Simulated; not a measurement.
# Ge2Ni4O8, a composed functional: a self-consistent calculation at fixed positions

Program: an electronic-structure code (development build), plane waves with its own PAW datasets. The cell is a known structure type with other elements put in, at an estimated volume. It was generated, and needn't be a real material.

## Input

Lengths are in Å, energies in eV and positions fractional. Keys for the starting density, mixing and convergence are left out.

```yaml
crystal:
  lattice:
    - [0.0, 3.96071819, 3.96071819]
    - [3.96071819, 0.0, 3.96071819]
    - [3.96071819, 3.96071819, 0.0]
  atoms:
    - { symbol: Ge, position: [0.125, 0.125, 0.125] }
    - { symbol: Ge, position: [0.875, 0.875, 0.875] }
    - { symbol: Ni, position: [0.5, 0.5, 0.5] }
    - { symbol: Ni, position: [0.0, 0.5, 0.5] }
    - { symbol: Ni, position: [0.5, 0.5, 0.0] }
    - { symbol: Ni, position: [0.5, 0.0, 0.5] }
    - { symbol: O, position: [0.2416, 0.2416, 0.2416] }
    - { symbol: O, position: [0.2248, 0.7584, 0.7584] }
    - { symbol: O, position: [0.2416, 0.2416, 0.7752] }
    - { symbol: O, position: [0.7584, 0.2248, 0.7584] }
    - { symbol: O, position: [0.7752, 0.2416, 0.2416] }
    - { symbol: O, position: [0.7584, 0.7584, 0.7584] }
    - { symbol: O, position: [0.2416, 0.7752, 0.2416] }
    - { symbol: O, position: [0.7584, 0.7584, 0.2248] }
kpoints:
  mp_grid: { grid: [4, 4, 4], shift: [0.0, 0.0, 0.0] }
magnetization:
  spin_polarized: false
scf:
  occupations: { method: fermi_dirac }
  lower_state_search: "off"
hamiltonian:
  pseudopotentials: { kind: paw }
  xc:
    exchange: { pbe: { weight: 1.0, kappa: 0.748, mu: 0.2017 } }
    correlation: pbe
basis:
  ecutwfc: 420
```

## Result

- Free energy: -36412.9459 eV per cell, -2600.9247 eV per atom (its zero depends on the PAW datasets)
- Energy extrapolated to zero smearing: -36412.6188 eV per cell
- Valence electrons: 148
- k-points at the start of the run: 8
- Spin: not polarised

Electrons near each atom are the smooth valence density's integral over a sphere (radii in Å: Ge 1.40, Ni 1.38, O 0.95). The spheres may overlap, only waves up to 11 Å⁻¹ are summed, and the values aren't ionic charges.

| Atom | Electrons |
|---|---|
| Ge 1 | 17.42 |
| Ge 2 | 17.42 |
| Ni 3 | 17.92 |
| Ni 4 | 17.92 |
| Ni 5 | 17.92 |
| Ni 6 | 17.92 |
| O 7 | 5.94 |
| O 8 | 5.94 |
| O 9 | 5.94 |
| O 10 | 5.94 |
| O 11 | 5.94 |
| O 12 | 5.94 |
| O 13 | 5.94 |
| O 14 | 5.94 |

Long-wave Fourier components of the smooth valence density, as its integral over the cell times exp(-iG·r), in electrons:

| h k l | d, Å | Re | Im |
|---|---|---|---|
| 0 0 1 | 4.573 | -11.8 | 0.00 |
| 0 1 0 | 4.573 | -11.8 | 0.00 |
| 1 0 0 | 4.573 | -11.8 | 0.00 |
| 1 1 1 | 4.573 | 11.8 | 0.00 |
| 0 1 -1 | 2.801 | 18.7 | 0.00 |
| 1 0 -1 | 2.801 | 18.7 | 0.00 |
| 1 1 2 | 2.801 | -18.7 | 0.00 |
| 1 2 1 | 2.801 | -18.7 | 0.00 |
| 1 -1 0 | 2.801 | 18.7 | 0.00 |
| 2 1 1 | 2.801 | -18.7 | 0.00 |
| 0 1 2 | 2.388 | -36.5 | 0.00 |
| 0 2 1 | 2.388 | -36.5 | 0.00 |
| 1 0 2 | 2.388 | -36.5 | 0.00 |
| 1 1 -1 | 2.388 | 36.5 | 0.00 |

This state isn't known to be the ground state.
